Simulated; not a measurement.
# Ru4Pr2Ge4, PBE: a self-consistent calculation at fixed positions

Program: an electronic-structure code (development build), plane waves with its own PAW datasets. The cell is strained, with displaced atoms. It was generated, and needn't be a real material.

## Input

Lengths are in Å, energies in eV and positions fractional. Keys for the starting density, mixing and convergence are left out.

```yaml
crystal:
  lattice:
    - [-2.168868, 2.101473, 5.091623]
    - [4.352326, -0.017508, 0.013653]
    - [2.133852, 6.348065, -5.125083]
  atoms:
    - { symbol: Ru, position: [0.135965, 0.24363, 0.647137] }
    - { symbol: Ru, position: [0.616305, 0.275735, 0.126546] }
    - { symbol: Ru, position: [0.397105, 0.765494, 0.895287] }
    - { symbol: Ru, position: [0.876705, 0.749674, 0.382059] }
    - { symbol: Pr, position: [0.019289, 0.997461, 0.001952] }
    - { symbol: Pr, position: [0.488523, 0.966422, 0.498495] }
    - { symbol: Ge, position: [0.068665, 0.403139, 0.324775] }
    - { symbol: Ge, position: [0.578086, 0.399537, 0.807503] }
    - { symbol: Ge, position: [0.420968, 0.628754, 0.191968] }
    - { symbol: Ge, position: [0.908743, 0.633508, 0.684211] }
kpoints:
  mp_grid: { grid: [4, 5, 3], shift: [0.0, 0.5, 0.0] }
magnetization:
  spin_polarized: false
scf:
  occupations: { method: fermi_dirac }
  lower_state_search: "off"
hamiltonian:
  pseudopotentials: { kind: paw }
  xc: pbe
basis:
  ecutwfc: 420
```

## Result

- Free energy: -54567.9607 eV per cell, -5456.7961 eV per atom (its zero depends on the PAW datasets)
- Energy extrapolated to zero smearing: -54567.5062 eV per cell
- Valence electrons: 146
- k-points at the start of the run: 31
- Spin: not polarised

Electrons near each atom are the smooth valence density's integral over a sphere (radii in Å: Ru 1.40, Pr 1.40, Ge 1.40). The spheres may overlap, only waves up to 11 Å⁻¹ are summed, and the values aren't ionic charges.

| Atom | Electrons |
|---|---|
| Ru 1 | 15.18 |
| Ru 2 | 15.17 |
| Ru 3 | 15.15 |
| Ru 4 | 15.20 |
| Pr 5 | 10.37 |
| Pr 6 | 10.38 |
| Ge 7 | 13.33 |
| Ge 8 | 13.43 |
| Ge 9 | 13.44 |
| Ge 10 | 13.38 |

Long-wave Fourier components of the smooth valence density, as its integral over the cell times exp(-iG·r), in electrons:

| h k l | d, Å | Re | Im |
|---|---|---|---|
| 0 0 1 | 7.829 | 0.35 | 0.40 |
| 1 0 0 | 5.282 | -2.52 | -0.27 |
| 1 0 -1 | 5.107 | -30.1 | -2.39 |
| 0 1 0 | 4.013 | -18.1 | 5.33 |
| 1 -1 -1 | 3.995 | -14.9 | -6.75 |
| 0 0 2 | 3.915 | -14.6 | 0.74 |
| 1 0 1 | 3.893 | -21.2 | -1.05 |
| 1 -1 0 | 3.807 | 3.42 | -2.95 |
| 0 1 1 | 3.791 | 2.97 | 0.55 |
| 1 0 -2 | 3.689 | -0.41 | -3.06 |
| 0 1 -1 | 3.386 | -1.48 | -3.80 |
| 1 -1 -2 | 3.353 | -0.05 | 4.83 |
| 1 -1 1 | 3.044 | 11.3 | 5.94 |
| 0 1 2 | 3.019 | 11.5 | 4.61 |

This state isn't known to be the ground state.
